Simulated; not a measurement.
# AgCd2Ce, PBE: a self-consistent calculation at fixed positions

Program: an electronic-structure code (development build), plane waves with its own PAW datasets. The cell is disordered. It was generated, and needn't be a real material.

## Input

Lengths are in Å, energies in eV and positions fractional. Keys for the starting density, mixing and convergence are left out.

```yaml
crystal:
  lattice:
    - [4.203178, -0.167667, 0.556549]
    - [0.345017, 3.863796, 0.639805]
    - [-0.292053, -0.134765, 4.658562]
  atoms:
    - { symbol: Ag, position: [0.152067, 0.368763, 0.038296] }
    - { symbol: Cd, position: [0.368034, 0.154532, 0.542741] }
    - { symbol: Cd, position: [0.004218, 0.676444, 0.554095] }
    - { symbol: Ce, position: [0.671479, 0.890896, 0.052255] }
kpoints:
  mp_grid: { grid: [4, 5, 4], shift: [0.0, 0.5, 0.0] }
magnetization:
  spin_polarized: false
scf:
  occupations: { method: fermi_dirac }
  lower_state_search: "off"
hamiltonian:
  pseudopotentials: { kind: paw }
  xc: pbe
basis:
  ecutwfc: 420
```

## Result

- Free energy: -30671.9737 eV per cell, -7667.9934 eV per atom (its zero depends on the PAW datasets)
- Energy extrapolated to zero smearing: -30671.8674 eV per cell
- Valence electrons: 71
- k-points at the start of the run: 42
- Spin: not polarised

Electrons near each atom are the smooth valence density's integral over a sphere (radii in Å: Ag 1.40, Cd 1.40, Ce 1.40). The spheres may overlap, only waves up to 11 Å⁻¹ are summed, and the values aren't ionic charges.

| Atom | Electrons |
|---|---|
| Ag 1 | 18.51 |
| Cd 2 | 19.24 |
| Cd 3 | 19.23 |
| Ce 4 | 9.62 |

Long-wave Fourier components of the smooth valence density, as its integral over the cell times exp(-iG·r), in electrons:

| h k l | d, Å | Re | Im |
|---|---|---|---|
| 0 0 1 | 4.622 | -9.09 | 3.71 |
| 1 0 0 | 4.225 | 10.6 | -18.4 |
| 0 1 0 | 3.892 | -3.01 | -5.54 |
| 1 0 1 | 3.219 | 2.80 | 5.20 |
| 0 1 1 | 3.178 | -9.11 | -6.15 |
| 1 0 -1 | 3.027 | -0.48 | 2.67 |
| 1 1 0 | 2.954 | -35.2 | 17.3 |
| 0 1 -1 | 2.810 | -4.24 | -7.68 |
| 1 -1 0 | 2.779 | 0.13 | -8.15 |
| 1 1 1 | 2.660 | -0.90 | -10.6 |
| 1 -1 -1 | 2.434 | -4.46 | 34.5 |
| 1 1 -1 | 2.347 | 5.84 | -7.36 |
| 1 -1 1 | 2.333 | 14.1 | 29.5 |
| 0 0 2 | 2.311 | 28.5 | -18.5 |

This state isn't known to be the ground state.
